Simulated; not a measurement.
# C2CoEr2, r2SCAN: a self-consistent calculation at fixed positions

Program: an electronic-structure code (development build), plane waves with its own PAW datasets. The cell is a known structure type with other elements put in, at an estimated volume. It was generated, and needn't be a real material.

## Input

Lengths are in Å, energies in eV and positions fractional. Keys for the starting density, mixing and convergence are left out.

```yaml
crystal:
  lattice:
    - [0.0, 3.433739, 0.0]
    - [3.433739, 0.0, 0.0]
    - [1.71687, 1.71687, -6.157378]
  atoms:
    - { symbol: C, position: [0.1677, 0.1677, 0.6646] }
    - { symbol: C, position: [0.8323, 0.8323, 0.3354] }
    - { symbol: Co, position: [0.0, 0.0, 0.0] }
    - { symbol: Er, position: [0.3548, 0.3548, 0.2904] }
    - { symbol: Er, position: [0.6452, 0.6452, 0.7096] }
kpoints:
  mp_grid: { grid: [5, 5, 3], shift: [0.0, 0.0, 0.0] }
magnetization:
  spin_polarized: false
scf:
  occupations: { method: fermi_dirac, width: 0.1312 }
  lower_state_search: standard
hamiltonian:
  pseudopotentials: { kind: paw }
  xc: r2scan
basis:
  ecutwfc: 500
```

## Result

- Free energy: -29827.8802 eV per cell, -5965.5760 eV per atom (its zero depends on the PAW datasets)
- Energy extrapolated to zero smearing: -29827.3885 eV per cell
- Valence electrons: 69
- k-points at the start of the run: 24
- Spin: not polarised

Electrons near each atom are the smooth valence density's integral over a sphere (radii in Å: C 1.06, Co 1.39, Er 1.40). The spheres may overlap, only waves up to 11 Å⁻¹ are summed, and the values aren't ionic charges.

| Atom | Electrons |
|---|---|
| C 1 | 3.71 |
| C 2 | 3.71 |
| Co 3 | 16.74 |
| Er 4 | 20.21 |
| Er 5 | 20.21 |

Long-wave Fourier components of the smooth valence density, as its integral over the cell times exp(-iG·r), in electrons:

| h k l | d, Å | Re | Im |
|---|---|---|---|
| 0 0 1 | 6.157 | 2.16 | 0.00 |
| 0 1 0 | 3.308 | -3.00 | 0.00 |
| 0 1 1 | 3.308 | -3.01 | 0.00 |
| 1 0 0 | 3.308 | -3.00 | 0.00 |
| 1 0 1 | 3.308 | -3.01 | 0.00 |
| 0 0 2 | 3.079 | -15.3 | 0.00 |
| 0 1 2 | 2.634 | 32.0 | 0.00 |
| 0 1 -1 | 2.634 | 32.0 | 0.00 |
| 1 0 2 | 2.634 | 32.0 | 0.00 |
| 1 0 -1 | 2.634 | 32.0 | 0.00 |
| 1 1 1 | 2.428 | 39.3 | 0.00 |
| 1 -1 0 | 2.428 | 39.3 | 0.00 |
| 1 1 0 | 2.259 | 3.04 | 0.00 |
| 1 -1 -1 | 2.259 | 3.05 | 0.00 |

This state isn't known to be the ground state.
